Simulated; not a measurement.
# LuO6RuBa2, r2SCAN: a self-consistent calculation at fixed positions

Program: an electronic-structure code (development build), plane waves with its own PAW datasets. The cell is strained, with displaced atoms. It was generated, and needn't be a real material.

## Input

Lengths are in Å, energies in eV and positions fractional. Keys for the starting density, mixing and convergence are left out.

```yaml
crystal:
  lattice:
    - [-0.178534, 4.152644, 4.245017]
    - [4.213105, -0.128269, 4.194751]
    - [4.089914, 3.979187, -0.005078]
  atoms:
    - { symbol: Lu, position: [0.009033, 0.00348, 0.005665] }
    - { symbol: O, position: [0.74623, 0.245974, 0.274355] }
    - { symbol: O, position: [0.273601, 0.736853, 0.250675] }
    - { symbol: O, position: [0.248711, 0.75805, 0.744282] }
    - { symbol: O, position: [0.737136, 0.272859, 0.699683] }
    - { symbol: O, position: [0.268107, 0.228333, 0.721411] }
    - { symbol: O, position: [0.721485, 0.763003, 0.241019] }
    - { symbol: Ru, position: [0.498398, 0.498476, 0.496981] }
    - { symbol: Ba, position: [0.244698, 0.247721, 0.236468] }
    - { symbol: Ba, position: [0.739999, 0.726545, 0.738809] }
kpoints:
  mp_grid: { grid: [4, 4, 4], shift: [0.5, 0.0, 0.0] }
magnetization:
  spin_polarized: false
scf:
  occupations: { method: fermi_dirac }
  lower_state_search: "off"
hamiltonian:
  pseudopotentials: { kind: paw }
  xc: r2scan
basis:
  ecutwfc: 500
```

## Result

- Free energy: -35984.7773 eV per cell, -3598.4777 eV per atom (its zero depends on the PAW datasets)
- Energy extrapolated to zero smearing: -35984.6515 eV per cell
- Valence electrons: 97
- k-points at the start of the run: 32
- Spin: not polarised

Electrons near each atom are the smooth valence density's integral over a sphere (radii in Å: Lu 1.40, O 0.95, Ru 1.40, Ba 1.40). The spheres may overlap, only waves up to 11 Å⁻¹ are summed, and the values aren't ionic charges.

| Atom | Electrons |
|---|---|
| Lu 1 | 23.32 |
| O 2 | 5.69 |
| O 3 | 5.73 |
| O 4 | 5.66 |
| O 5 | 5.72 |
| O 6 | 5.70 |
| O 7 | 5.66 |
| Ru 8 | 15.57 |
| Ba 9 | 7.36 |
| Ba 10 | 7.36 |

Long-wave Fourier components of the smooth valence density, as its integral over the cell times exp(-iG·r), in electrons:

| h k l | d, Å | Re | Im |
|---|---|---|---|
| 1 0 0 | 5.000 | 5.20 | -1.40 |
| 0 1 0 | 4.922 | 7.94 | -0.53 |
| 0 0 1 | 4.730 | 5.05 | -1.27 |
| 1 1 1 | 4.724 | 7.13 | -2.77 |
| 0 1 1 | 4.232 | 31.3 | 1.02 |
| 1 1 0 | 4.222 | 31.5 | -4.05 |
| 1 0 1 | 4.122 | 31.9 | -2.95 |
| 1 -1 0 | 3.065 | 24.9 | -1.02 |
| 1 0 -1 | 3.008 | 24.4 | -2.26 |
| 1 2 1 | 2.970 | 23.8 | -0.68 |
| 2 1 1 | 2.964 | 24.2 | -3.52 |
| 0 1 -1 | 2.935 | 24.3 | 2.99 |
| 1 1 2 | 2.852 | 23.1 | 1.23 |
| 1 -1 -1 | 2.610 | 4.77 | 0.55 |

This state isn't known to be the ground state.
